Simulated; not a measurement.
# Ba2Zn2S2O2, LDA: a self-consistent calculation at fixed positions

Program: an electronic-structure code (development build), plane waves with its own PAW datasets. The cell is disordered. It was generated, and needn't be a real material.

## Input

Lengths are in Å, energies in eV and positions fractional. Keys for the starting density, mixing and convergence are left out.

```yaml
crystal:
  lattice:
    - [5.21605, 0.021671, -0.321042]
    - [0.531742, 5.108944, -0.229994]
    - [-0.3138, 0.039221, 6.297783]
  atoms:
    - { symbol: Ba, position: [0.660311, 0.101294, 0.050599] }
    - { symbol: Ba, position: [0.90545, 0.815283, 0.56982] }
    - { symbol: Zn, position: [0.043765, 0.499692, 0.162027] }
    - { symbol: Zn, position: [0.482906, 0.630005, 0.246009] }
    - { symbol: S, position: [0.331808, 0.350062, 0.494501] }
    - { symbol: S, position: [0.436007, 0.69103, 0.765476] }
    - { symbol: O, position: [0.184887, 0.083397, 0.20478] }
    - { symbol: O, position: [0.193301, 0.811543, 0.003626] }
kpoints:
  mp_grid: { grid: [4, 4, 3], shift: [0.5, 0.5, 0.0] }
magnetization:
  spin_polarized: false
scf:
  occupations: { method: fermi_dirac }
  lower_state_search: "off"
hamiltonian:
  pseudopotentials: { kind: paw }
  xc: lda
basis:
  ecutwfc: 420
```

## Result

- Free energy: -20900.7091 eV per cell, -2612.5886 eV per atom (its zero depends on the PAW datasets)
- Energy extrapolated to zero smearing: -20900.6596 eV per cell
- Valence electrons: 68
- k-points at the start of the run: 24
- Spin: not polarised

Electrons near each atom are the smooth valence density's integral over a sphere (radii in Å: Ba 1.40, Zn 1.40, S 1.32, O 0.95). The spheres may overlap, only waves up to 11 Å⁻¹ are summed, and the values aren't ionic charges.

| Atom | Electrons |
|---|---|
| Ba 1 | 7.43 |
| Ba 2 | 7.43 |
| Zn 3 | 11.32 |
| Zn 4 | 11.36 |
| S 5 | 5.22 |
| S 6 | 5.32 |
| O 7 | 5.44 |
| O 8 | 5.47 |

Long-wave Fourier components of the smooth valence density, as the integral over the cell of the density times exp(-iG·r), in electrons:

| h k l | d, Å | Re | Im |
|---|---|---|---|
| 0 0 1 | 6.264 | 9.04 | -20.1 |
| 1 0 0 | 5.164 | -0.86 | -10.5 |
| 0 1 0 | 5.108 | -7.21 | 12.7 |
| 1 0 -1 | 4.212 | 8.05 | -1.42 |
| 0 1 -1 | 4.022 | 4.21 | -8.59 |
| 0 1 1 | 3.898 | 0.10 | 9.12 |
| 1 1 0 | 3.841 | 2.78 | 1.58 |
| 1 0 1 | 3.791 | -3.92 | -3.80 |
| 1 -1 0 | 3.453 | -0.06 | 6.26 |
| 1 1 -1 | 3.437 | 9.29 | -6.09 |
| 1 1 1 | 3.133 | -4.01 | -0.27 |
| 0 0 2 | 3.132 | -6.51 | -15.1 |
| 1 -1 -1 | 3.090 | -19.6 | -0.03 |
| 1 -1 1 | 2.962 | -9.63 | 0.85 |

This state isn't known to be the ground state.
